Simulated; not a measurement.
# Cu4Si2Mg2S8, r2SCAN: a self-consistent calculation at fixed positions

Program: an electronic-structure code (development build), plane waves with its own PAW datasets. The cell is strained, with displaced atoms. It was generated, and needn't be a real material.

## Input

Lengths are in Å, energies in eV and positions fractional. Keys for the starting density, mixing and convergence are left out.

```yaml
crystal:
  lattice:
    - [7.570075, -0.010622, 0.004744]
    - [-0.009056, 6.45511, 0.000883]
    - [0.003876, 0.000847, 6.202483]
  atoms:
    - { symbol: Cu, position: [0.268314, 0.182282, 0.476984] }
    - { symbol: Cu, position: [0.283079, 0.821876, 0.990711] }
    - { symbol: Cu, position: [0.746485, 0.187865, 0.519459] }
    - { symbol: Cu, position: [0.739786, 0.823257, 0.994372] }
    - { symbol: Si, position: [0.986196, 0.349734, 0.005357] }
    - { symbol: Si, position: [0.508297, 0.66982, 0.503571] }
    - { symbol: Mg, position: [0.016663, 0.680542, 0.496033] }
    - { symbol: Mg, position: [0.501147, 0.34762, 0.002977] }
    - { symbol: S, position: [0.203935, 0.13489, 0.15327] }
    - { symbol: S, position: [0.281588, 0.838404, 0.604669] }
    - { symbol: S, position: [0.758571, 0.140919, 0.100158] }
    - { symbol: S, position: [0.732375, 0.85794, 0.629976] }
    - { symbol: S, position: [0.985477, 0.341525, 0.660528] }
    - { symbol: S, position: [0.526674, 0.69158, 0.198103] }
    - { symbol: S, position: [0.989096, 0.654925, 0.092514] }
    - { symbol: S, position: [0.482148, 0.34646, 0.582786] }
kpoints:
  mp_grid: { grid: [3, 3, 3], shift: [0.0, 0.5, 0.0] }
magnetization:
  spin_polarized: false
scf:
  occupations: { method: fermi_dirac }
  lower_state_search: "off"
hamiltonian:
  pseudopotentials: { kind: paw }
  xc: r2scan
basis:
  ecutwfc: 500
```

## Result

- Free energy: -38913.3920 eV per cell, -2432.0870 eV per atom (its zero depends on the PAW datasets)
- Energy extrapolated to zero smearing: -38913.3920 eV per cell
- Valence electrons: 152
- k-points at the start of the run: 14
- Spin: not polarised

Electrons near each atom are the smooth valence density's integral over a sphere (radii in Å: Cu 1.40, Si 1.40, Mg 1.40, S 1.32). The spheres may overlap, only waves up to 11 Å⁻¹ are summed, and the values aren't ionic charges.

| Atom | Electrons |
|---|---|
| Cu 1 | 19.08 |
| Cu 2 | 18.45 |
| Cu 3 | 18.73 |
| Cu 4 | 19.01 |
| Si 5 | 3.84 |
| Si 6 | 4.36 |
| Mg 7 | 9.07 |
| Mg 8 | 8.85 |
| S 9 | 5.53 |
| S 10 | 5.59 |
| S 11 | 5.54 |
| S 12 | 5.54 |
| S 13 | 5.56 |
| S 14 | 5.81 |
| S 15 | 5.61 |
| S 16 | 5.74 |

Long-wave Fourier components of the smooth valence density, as the integral over the cell of the density times exp(-iG·r), in electrons:

| h k l | d, Å | Re | Im |
|---|---|---|---|
| 1 0 0 | 7.570 | -7.16 | 1.47 |
| 0 1 0 | 6.455 | 19.8 | 1.25 |
| 0 0 1 | 6.202 | -1.47 | -0.26 |
| 1 -1 0 | 4.919 | -3.07 | -5.62 |
| 1 1 0 | 4.905 | -2.01 | 5.71 |
| 1 0 1 | 4.801 | -13.4 | 4.50 |
| 1 0 -1 | 4.795 | -3.83 | 2.38 |
| 0 1 1 | 4.473 | 0.70 | 41.8 |
| 0 1 -1 | 4.472 | 1.69 | 42.4 |
| 1 -1 1 | 3.855 | 1.85 | -0.86 |
| 1 -1 -1 | 3.853 | 7.75 | 13.3 |
| 1 1 1 | 3.849 | 0.14 | -1.95 |
| 1 1 -1 | 3.845 | 5.61 | -8.68 |
| 2 0 0 | 3.785 | -42.8 | 5.48 |

This state isn't known to be the ground state.
